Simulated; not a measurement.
# Os4Se8, a composed functional: a self-consistent calculation at fixed positions

Program: an electronic-structure code (development build), plane waves with its own PAW datasets. The cell is a slab in vacuum. It was generated, and needn't be a real material.

## Input

Lengths are in Å, energies in eV and positions fractional. Keys for the starting density, mixing and convergence are left out.

```yaml
crystal:
  lattice:
    - [6.284514, 0.0, 0.0]
    - [0.382296, 6.081383, 0.0]
    - [0.0, 0.0, 20.96242192]
  atoms:
    - { symbol: Os, position: [0.005626, 0.985372, 0.5646952] }
    - { symbol: Os, position: [0.519117, 0.490208, 0.55966712] }
    - { symbol: Os, position: [0.031432, 0.512982, 0.43079287] }
    - { symbol: Os, position: [0.498745, 0.997503, 0.42909002] }
    - { symbol: Se, position: [0.387004, 0.381649, 0.41055946] }
    - { symbol: Se, position: [0.894615, 0.133857, 0.47311696] }
    - { symbol: Se, position: [0.630178, 0.87824, 0.5945125] }
    - { symbol: Se, position: [0.136536, 0.60412, 0.5407578] }
    - { symbol: Se, position: [0.634109, 0.644889, 0.46695663] }
    - { symbol: Se, position: [0.141713, 0.848441, 0.4054875] }
    - { symbol: Se, position: [0.388147, 0.131085, 0.53754962] }
    - { symbol: Se, position: [0.887688, 0.394982, 0.59121491] }
kpoints:
  mp_grid: { grid: [3, 3, 1], shift: [0.5, 0.5, 0.0] }
magnetization:
  spin_polarized: false
scf:
  occupations: { method: gaussian, width: 0.0103 }
  lower_state_search: "off"
hamiltonian:
  pseudopotentials: { kind: paw }
  xc: { exchange: { slater: 0.29, b88: 0.71 }, correlation: lda }
efield:
  axis: 3
  dipole_correction: true
basis:
  ecutwfc: 420
```

## Result

- Free energy: -89417.9662 eV per cell, -7451.4972 eV per atom (its zero depends on the PAW datasets)
- Energy extrapolated to zero smearing: -89417.9662 eV per cell
- Valence electrons: 192
- k-points at the start of the run: 5
- Spin: not polarised

Electrons near each atom are the smooth valence density's integral over a sphere (radii in Å: Os 1.40, Se 1.40). The spheres may overlap, only waves up to 11 Å⁻¹ are summed, and the values aren't ionic charges.

| Atom | Electrons |
|---|---|
| Os 1 | 15.01 |
| Os 2 | 15.07 |
| Os 3 | 15.02 |
| Os 4 | 14.88 |
| Se 5 | 15.27 |
| Se 6 | 15.31 |
| Se 7 | 15.08 |
| Se 8 | 15.38 |
| Se 9 | 15.38 |
| Se 10 | 15.27 |
| Se 11 | 15.25 |
| Se 12 | 15.21 |

Long-wave Fourier components of the smooth valence density, as the integral over the cell of the density times exp(-iG·r), in electrons:

| h k l | d, Å | Re | Im |
|---|---|---|---|
| 0 0 1 | 20.962 | -172 | 0.48 |
| 0 0 2 | 10.481 | 121 | -1.28 |
| 0 0 3 | 6.987 | -54.6 | 2.52 |
| 1 0 0 | 6.272 | -0.72 | -2.97 |
| 0 1 0 | 6.081 | -4.05 | 3.71 |
| 1 0 1 | 6.009 | -14.5 | 4.15 |
| 1 0 -1 | 6.009 | 15.9 | 0.71 |
| 0 1 1 | 5.841 | 5.57 | -2.20 |
| 0 1 -1 | 5.841 | 2.13 | -3.07 |
| 1 0 2 | 5.382 | 22.0 | -3.90 |
| 1 0 -2 | 5.382 | -23.2 | 2.03 |
| 0 1 2 | 5.260 | -6.17 | -0.73 |
| 0 1 -2 | 5.260 | -0.20 | 0.53 |
| 0 0 4 | 5.241 | -6.94 | -4.03 |

This state isn't known to be the ground state.
